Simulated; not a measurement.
# UP, PBE: a self-consistent calculation at fixed positions

Program: an electronic-structure code (development build), plane waves with its own PAW datasets. The cell matches entry 9008759 of the Crystallography Open Database, at 1.020 times its volume per atom.

## Input

Lengths are in Å, energies in eV and positions fractional. Keys for the starting density, mixing and convergence are left out.

```yaml
crystal:
  lattice:
    - [0.0, 2.812677, 2.812677]
    - [2.812677, 0.0, 2.812677]
    - [2.812677, 2.812677, 0.0]
  atoms:
    - { symbol: U, position: [0.0, 0.0, 0.0] }
    - { symbol: P, position: [0.5, 0.5, 0.5] }
kpoints:
  mp_grid: { grid: [6, 6, 6], shift: [0.0, 0.0, 0.0] }
magnetization:
  spin_polarized: false
scf:
  occupations: { method: fermi_dirac }
  lower_state_search: "off"
hamiltonian:
  pseudopotentials: { kind: paw }
  xc: pbe
basis:
  ecutwfc: 420
```

## Result

- Free energy: -14848.1104 eV per cell, -7424.0552 eV per atom (its zero depends on the PAW datasets)
- Energy extrapolated to zero smearing: -14847.9873 eV per cell
- Valence electrons: 19
- k-points at the start of the run: 16
- Spin: not polarised

Electrons near each atom are the smooth valence density's integral over a sphere (radii in Å: U 1.40, P 1.39). The spheres may overlap, only waves up to 11 Å⁻¹ are summed, and the values aren't ionic charges.

| Atom | Electrons |
|---|---|
| U 1 | 10.85 |
| P 2 | 4.81 |

Long-wave Fourier components of the smooth valence density, as the integral over the cell of the density times exp(-iG·r), in electrons:

| h k l | d, Å | Re | Im |
|---|---|---|---|
| 1 1 1 | 3.248 | 3.98 | 0.00 |
| 0 1 0 | 3.248 | 3.98 | 0.00 |
| 1 0 0 | 3.248 | 3.98 | 0.00 |
| 0 0 1 | 3.248 | 3.98 | 0.00 |
| 0 1 1 | 2.813 | 6.33 | 0.00 |
| 1 0 1 | 2.813 | 6.33 | 0.00 |
| 1 1 0 | 2.813 | 6.33 | 0.00 |
| 0 1 -1 | 1.989 | 2.28 | 0.00 |
| 1 0 -1 | 1.989 | 2.28 | 0.00 |
| 1 1 2 | 1.989 | 2.28 | 0.00 |
| 1 2 1 | 1.989 | 2.28 | 0.00 |
| 1 -1 0 | 1.989 | 2.28 | 0.00 |
| 2 1 1 | 1.989 | 2.28 | 0.00 |
| 0 1 2 | 1.696 | 1.03 | 0.00 |

This state isn't known to be the ground state.
